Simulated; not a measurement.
# In2Te2RbAs, r2SCAN: a self-consistent calculation at fixed positions

Program: an electronic-structure code (development build), plane waves with its own PAW datasets. The cell is a stack of two films. It was generated, and needn't be a real material.

## Input

Lengths are in Å, energies in eV and positions fractional. Keys for the starting density, mixing and convergence are left out.

```yaml
crystal:
  lattice:
    - [4.527215, -0.006796, 7.8e-05]
    - [2.269493, -3.915103, -0.012952]
    - [0.000196, 0.03786, 11.464855]
  atoms:
    - { symbol: In, position: [0.906812, 0.155742, 0.054603] }
    - { symbol: In, position: [0.30837, 0.491562, 0.385532] }
    - { symbol: Te, position: [0.612985, 0.840455, 0.231393] }
    - { symbol: Te, position: [0.888913, 0.140904, 0.533355] }
    - { symbol: Rb, position: [0.636315, 0.741399, 0.685134] }
    - { symbol: As, position: [0.287375, 0.488744, 0.881203] }
kpoints:
  mp_grid: { grid: [5, 5, 2], shift: [0.5, 0.5, 0.5] }
magnetization:
  spin_polarized: false
scf:
  occupations: { method: fermi_dirac }
  lower_state_search: "off"
hamiltonian:
  pseudopotentials: { kind: paw }
  xc: r2scan
basis:
  ecutwfc: 500
```

## Result

- Free energy: -33356.3839 eV per cell, -5559.3973 eV per atom (its zero depends on the PAW datasets)
- Energy extrapolated to zero smearing: -33356.3266 eV per cell
- Valence electrons: 82
- k-points at the start of the run: 25
- Spin: not polarised

Electrons near each atom are the smooth valence density's integral over a sphere (radii in Å: In 1.40, Te 1.40, Rb 1.40, As 1.40). The spheres may overlap, only waves up to 11 Å⁻¹ are summed, and the values aren't ionic charges.

| Atom | Electrons |
|---|---|
| In 1 | 11.15 |
| In 2 | 11.25 |
| Te 3 | 14.05 |
| Te 4 | 14.22 |
| Rb 5 | 7.56 |
| As 6 | 13.68 |

Long-wave Fourier components of the smooth valence density, as its integral over the cell times exp(-iG·r), in electrons:

| h k l | d, Å | Re | Im |
|---|---|---|---|
| 0 0 1 | 11.465 | -3.49 | -6.75 |
| 0 0 2 | 5.732 | 5.36 | 3.41 |
| 1 1 0 | 3.924 | 9.50 | 7.43 |
| 1 0 0 | 3.913 | -1.84 | 4.19 |
| 0 1 0 | 3.912 | -2.49 | -2.64 |
| 0 0 3 | 3.822 | -5.45 | 9.31 |
| 1 1 -1 | 3.716 | -0.81 | -4.23 |
| 0 1 -1 | 3.710 | -7.20 | 8.57 |
| 1 1 1 | 3.708 | -6.03 | 7.90 |
| 1 0 1 | 3.707 | 5.06 | -0.36 |
| 1 0 -1 | 3.700 | -6.34 | -9.83 |
| 0 1 1 | 3.695 | 0.86 | -7.88 |
| 1 1 -2 | 3.243 | 50.3 | 2.63 |
| 0 1 -2 | 3.241 | 3.27 | 1.16 |

This state isn't known to be the ground state.
